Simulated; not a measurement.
# PbCsBr3KCdN3O6, a composed functional: a self-consistent calculation at fixed positions

Program: an electronic-structure code (development build), plane waves with its own PAW datasets. The cell is a stack of two films. It was generated, and needn't be a real material.

## Input

Lengths are in Å, energies in eV and positions fractional. Keys for the starting density, mixing and convergence are left out.

```yaml
crystal:
  lattice:
    - [5.460798, 0.111338, -0.023007]
    - [0.111338, 5.511707, -0.133723]
    - [-0.049059, -0.285146, 11.031321]
  atoms:
    - { symbol: Pb, position: [0.023494, 0.338422, 0.133461] }
    - { symbol: Cs, position: [0.511852, 0.837212, 0.379957] }
    - { symbol: Br, position: [0.989927, 0.840648, 0.134589] }
    - { symbol: Br, position: [0.994872, 0.332813, 0.377347] }
    - { symbol: Br, position: [0.498545, 0.326816, 0.126537] }
    - { symbol: K, position: [0.507793, 0.933284, 0.805325] }
    - { symbol: Cd, position: [0.011425, 0.418509, 0.592035] }
    - { symbol: "N", position: [0.021805, 0.93929, 0.592055] }
    - { symbol: "N", position: [0.015526, 0.445582, 0.812109] }
    - { symbol: "N", position: [0.537005, 0.428769, 0.585767] }
    - { symbol: O, position: [0.022286, 0.937176, 0.912698] }
    - { symbol: O, position: [0.017926, 0.924941, 0.698305] }
    - { symbol: O, position: [0.735705, 0.448521, 0.809985] }
    - { symbol: O, position: [0.267958, 0.420817, 0.808495] }
    - { symbol: O, position: [0.514529, 0.178334, 0.594225] }
    - { symbol: O, position: [0.523219, 0.697906, 0.595354] }
kpoints:
  mp_grid: { grid: [4, 3, 2], shift: [0.0, 0.5, 0.5] }
magnetization:
  spin_polarized: false
scf:
  occupations: { method: gaussian, width: 0.0257 }
  lower_state_search: "off"
hamiltonian:
  pseudopotentials: { kind: paw }
  xc: { exchange: r2scan, correlation: pbe }
basis:
  ecutwfc: 500
```

## Result

- Free energy: -40337.5903 eV per cell, -2521.0994 eV per atom (its zero depends on the PAW datasets)
- Energy extrapolated to zero smearing: -40337.5858 eV per cell
- Valence electrons: 124
- k-points at the start of the run: 12
- Spin: not polarised

Electrons near each atom are the smooth valence density's integral over a sphere (radii in Å: Pb 1.40, Cs 1.40, Br 1.40, K 1.40, Cd 1.40, N 1.02, O 0.95). The spheres may overlap, only waves up to 11 Å⁻¹ are summed, and the values aren't ionic charges.

| Atom | Electrons |
|---|---|
| Pb 1 | 11.95 |
| Cs 2 | 6.73 |
| Br 3 | 6.13 |
| Br 4 | 6.28 |
| Br 5 | 6.20 |
| K 6 | 7.83 |
| Cd 7 | 18.60 |
| N 8 | 5.44 |
| N 9 | 4.91 |
| N 10 | 5.02 |
| O 11 | 5.31 |
| O 12 | 6.01 |
| O 13 | 5.43 |
| O 14 | 5.62 |
| O 15 | 5.64 |
| O 16 | 5.58 |

Long-wave Fourier components of the smooth valence density, as its integral over the cell times exp(-iG·r), in electrons:

| h k l | d, Å | Re | Im |
|---|---|---|---|
| 0 0 1 | 11.021 | -14.6 | 24.7 |
| 0 0 2 | 5.511 | -4.83 | -27.2 |
| 0 1 0 | 5.503 | -16.6 | -15.8 |
| 1 0 0 | 5.457 | 23.4 | -1.57 |
| 0 1 -1 | 5.024 | 10.7 | 3.76 |
| 1 0 -1 | 4.905 | 3.64 | -2.09 |
| 1 0 1 | 4.877 | 3.99 | -2.20 |
| 0 1 1 | 4.828 | 4.95 | -3.37 |
| 0 1 -2 | 3.995 | 12.3 | -14.9 |
| 1 1 0 | 3.955 | -13.9 | -12.5 |
| 1 0 -2 | 3.892 | 3.00 | 15.4 |
| 1 0 2 | 3.864 | 1.12 | -14.2 |
| 0 1 2 | 3.800 | -14.8 | 11.1 |
| 1 -1 0 | 3.799 | -9.02 | 11.3 |

This state isn't known to be the ground state.
